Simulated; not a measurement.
# Au3In2La3, r2SCAN: a self-consistent calculation at fixed positions

Program: an electronic-structure code (development build), plane waves with its own PAW datasets. The cell is a crystal's, with a point defect. It was generated, and needn't be a real material.

## Input

Lengths are in Å, energies in eV and positions fractional. Keys for the starting density, mixing and convergence are left out.

```yaml
crystal:
  lattice:
    - [7.640287, 0.032013, -0.008305]
    - [-3.792419, 6.65393, 0.009554]
    - [-0.004638, 0.003483, 4.31765]
  atoms:
    - { symbol: Au, position: [0.013799, 0.05717, 0.436613] }
    - { symbol: In, position: [0.248321, 0.023455, 0.99971] }
    - { symbol: In, position: [0.757319, 0.754197, 0.975936] }
    - { symbol: Au, position: [0.317269, 0.640704, 0.952892] }
    - { symbol: Au, position: [0.730302, 0.357925, 0.096535] }
    - { symbol: La, position: [0.608271, 0.009659, 0.523983] }
    - { symbol: La, position: [0.393996, 0.399598, 0.512253] }
    - { symbol: La, position: [0.033464, 0.614719, 0.564682] }
kpoints:
  mp_grid: { grid: [3, 3, 4], shift: [0.0, 0.0, 0.5] }
magnetization:
  spin_polarized: false
scf:
  occupations: { method: fermi_dirac }
  lower_state_search: "off"
hamiltonian:
  pseudopotentials: { kind: paw }
  xc: r2scan
basis:
  ecutwfc: 500
```

## Result

- Free energy: -69512.6135 eV per cell, -8689.0767 eV per atom (its zero depends on the PAW datasets)
- Energy extrapolated to zero smearing: -69512.5052 eV per cell
- Valence electrons: 116
- k-points at the start of the run: 18
- Spin: not polarised

Electrons near each atom are the smooth valence density's integral over a sphere (radii in Å: Au 1.40, In 1.40, La 1.40). The spheres may overlap, only waves up to 11 Å⁻¹ are summed, and the values aren't ionic charges.

| Atom | Electrons |
|---|---|
| Au 1 | 17.94 |
| In 2 | 11.54 |
| In 3 | 11.49 |
| Au 4 | 18.02 |
| Au 5 | 17.91 |
| La 6 | 8.18 |
| La 7 | 8.24 |
| La 8 | 8.27 |

Long-wave Fourier components of the smooth valence density, as its integral over the cell times exp(-iG·r), in electrons:

| h k l | d, Å | Re | Im |
|---|---|---|---|
| 0 1 0 | 6.670 | 1.20 | 3.68 |
| 1 0 0 | 6.654 | 3.62 | -1.85 |
| 1 -1 0 | 6.606 | 4.28 | -2.75 |
| 0 0 1 | 4.318 | 13.7 | -4.46 |
| 1 1 0 | 3.857 | 21.8 | -4.50 |
| 1 -2 0 | 3.829 | 34.2 | -2.46 |
| 2 -1 0 | 3.820 | 22.4 | -8.29 |
| 0 1 1 | 3.627 | -28.8 | 9.65 |
| 1 0 -1 | 3.624 | -25.0 | 5.96 |
| 0 1 -1 | 3.622 | -1.92 | 16.9 |
| 1 0 1 | 3.620 | -5.35 | -3.65 |
| 1 -1 -1 | 3.619 | -5.27 | -7.27 |
| 1 -1 1 | 3.610 | -19.5 | -11.5 |
| 0 2 0 | 3.335 | 10.6 | -11.3 |

This state isn't known to be the ground state.
